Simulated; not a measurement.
# N2Se2Nb6, r2SCANh: a self-consistent calculation at fixed positions

Program: an electronic-structure code (development build), plane waves with its own PAW datasets. The cell is a known structure type with other elements put in, at an estimated volume. It was generated, and needn't be a real material.

## Input

Lengths are in Å, energies in eV and positions fractional. Keys for the starting density, mixing and convergence are left out.

```yaml
crystal:
  lattice:
    - [0.0, 5.79908, 0.0]
    - [5.79908, 0.0, 0.0]
    - [2.89954, 2.89954, -4.363375]
  atoms:
    - { symbol: "N", position: [0.0, 0.0, 0.0] }
    - { symbol: "N", position: [0.5, 0.5, 0.0] }
    - { symbol: Se, position: [0.75, 0.25, 0.5] }
    - { symbol: Se, position: [0.25, 0.75, 0.5] }
    - { symbol: Nb, position: [0.685, 0.185, 0.0] }
    - { symbol: Nb, position: [0.185, 0.315, 0.0] }
    - { symbol: Nb, position: [0.315, 0.815, 0.0] }
    - { symbol: Nb, position: [0.815, 0.685, 0.0] }
    - { symbol: Nb, position: [0.25, 0.25, 0.5] }
    - { symbol: Nb, position: [0.75, 0.75, 0.5] }
kpoints:
  mp_grid: { grid: [2, 2, 3], shift: [0, 0, 0] }
magnetization:
  spin_polarized: false
scf:
  occupations: { method: methfessel_paxton, width: 0.0119 }
hamiltonian:
  pseudopotentials: { kind: paw }
  xc: r2scanh
basis:
  ecutwfc: 500
```

## Result

The hybrid ran on the mesh above. Its free energy and density were then corrected to a 4×4×4 mesh, by adding the change that an r2SCAN run showed between the two meshes.

- Free energy: -39109.4936 eV per cell, -3910.9494 eV per atom (its zero depends on the PAW datasets)
- Valence electrons: 120
- k-points at the start of the run: 6
- Spin: not polarised

Electrons near each atom are the smooth valence density's integral over a sphere (radii in Å: N 1.02, Se 1.40, Nb 1.40). The spheres may overlap, only waves up to 11 Å⁻¹ are summed, and the values aren't ionic charges.

| Atom | Electrons |
|---|---|
| N 1 | 5.22 |
| N 2 | 5.22 |
| Se 3 | 15.35 |
| Se 4 | 15.35 |
| Nb 5 | 11.68 |
| Nb 6 | 11.68 |
| Nb 7 | 11.68 |
| Nb 8 | 11.68 |
| Nb 9 | 11.49 |
| Nb 10 | 11.49 |

Long-wave Fourier components of the smooth valence density, as its integral over the cell times exp(-iG·r), in electrons:

| h k l | d, Å | Re | Im |
|---|---|---|---|
| 0 0 1 | 4.363 | 0.89 | 0.00 |
| 1 1 1 | 4.101 | -5.19 | 0.00 |
| 1 -1 0 | 4.101 | -5.18 | 0.00 |
| 1 1 0 | 2.988 | 10.5 | 0.00 |
| 1 1 2 | 2.988 | 10.5 | 0.00 |
| 1 -1 1 | 2.988 | 10.5 | 0.00 |
| 1 -1 -1 | 2.988 | 10.5 | 0.00 |
| 0 2 1 | 2.900 | 23.0 | 0.00 |
| 2 0 1 | 2.900 | 23.0 | 0.00 |
| 1 2 1 | 2.486 | 14.3 | 0.00 |
| 1 2 2 | 2.486 | 14.3 | 0.00 |
| 1 -2 0 | 2.486 | -14.3 | 0.00 |
| 1 -2 -1 | 2.486 | -14.3 | 0.00 |
| 2 1 1 | 2.486 | -14.3 | 0.00 |

This state isn't known to be the ground state.
